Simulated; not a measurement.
# Ga3SnSe4, PBEsol: a self-consistent calculation at fixed positions

Program: an electronic-structure code (development build), plane waves with its own PAW datasets. The cell is a crystal's, with a point defect. It was generated, and needn't be a real material.

## Input

Lengths are in Å, energies in eV and positions fractional. Keys for the starting density, mixing and convergence are left out.

```yaml
crystal:
  lattice:
    - [3.650046, -0.072829, -0.02006]
    - [-1.888094, 3.176784, 0.042093]
    - [-0.085336, 0.157504, 15.678273]
  atoms:
    - { symbol: Ga, position: [0.370474, 0.673847, 0.183946] }
    - { symbol: Ga, position: [0.695599, 0.348909, 0.679577] }
    - { symbol: Ga, position: [0.393077, 0.71347, 0.305005] }
    - { symbol: Sn, position: [0.669084, 0.346837, 0.823462] }
    - { symbol: Se, position: [0.377224, 0.719321, 0.622931] }
    - { symbol: Se, position: [0.73398, 0.36942, 0.082814] }
    - { symbol: Se, position: [0.282049, 0.581774, 0.901873] }
    - { symbol: Se, position: [0.74079, 0.324048, 0.400504] }
kpoints:
  mp_grid: { grid: [6, 6, 2], shift: [0.0, 0.0, 0.5] }
magnetization:
  spin_polarized: false
scf:
  occupations: { method: fermi_dirac, width: 0.0409 }
  lower_state_search: "off"
hamiltonian:
  pseudopotentials: { kind: paw }
  xc: pbesol
basis:
  ecutwfc: 420
```

## Result

- Free energy: -38874.0934 eV per cell, -4859.2617 eV per atom (its zero depends on the PAW datasets)
- Energy extrapolated to zero smearing: -38874.0846 eV per cell
- Valence electrons: 117
- k-points at the start of the run: 36
- Spin: not polarised

Electrons near each atom are the smooth valence density's integral over a sphere (radii in Å: Ga 1.40, Sn 1.40, Se 1.40). The spheres may overlap, only waves up to 11 Å⁻¹ are summed, and the values aren't ionic charges.

| Atom | Electrons |
|---|---|
| Ga 1 | 12.49 |
| Ga 2 | 12.80 |
| Ga 3 | 12.56 |
| Sn 4 | 12.81 |
| Se 5 | 15.35 |
| Se 6 | 14.93 |
| Se 7 | 15.38 |
| Se 8 | 14.97 |

Long-wave Fourier components of the smooth valence density, as its integral over the cell times exp(-iG·r), in electrons:

| h k l | d, Å | Re | Im |
|---|---|---|---|
| 0 0 1 | 15.675 | 3.89 | 3.06 |
| 0 0 2 | 7.838 | -15.2 | -0.07 |
| 0 0 3 | 5.225 | 8.68 | 0.67 |
| 0 0 4 | 3.919 | -42.1 | 4.40 |
| 1 -1 0 | 3.210 | -43.3 | 8.05 |
| 1 -1 -1 | 3.156 | -5.68 | -1.72 |
| 0 1 0 | 3.138 | -41.2 | 1.13 |
| 0 0 5 | 3.135 | -3.46 | -17.9 |
| 1 -1 1 | 3.133 | 13.2 | 1.27 |
| 1 0 0 | 3.100 | -32.7 | 7.04 |
| 0 1 1 | 3.089 | -1.45 | -5.61 |
| 0 1 -1 | 3.065 | -17.8 | 1.68 |
| 1 0 1 | 3.042 | 0.64 | -3.69 |
| 1 0 -1 | 3.041 | 5.06 | -4.18 |

This state isn't known to be the ground state.
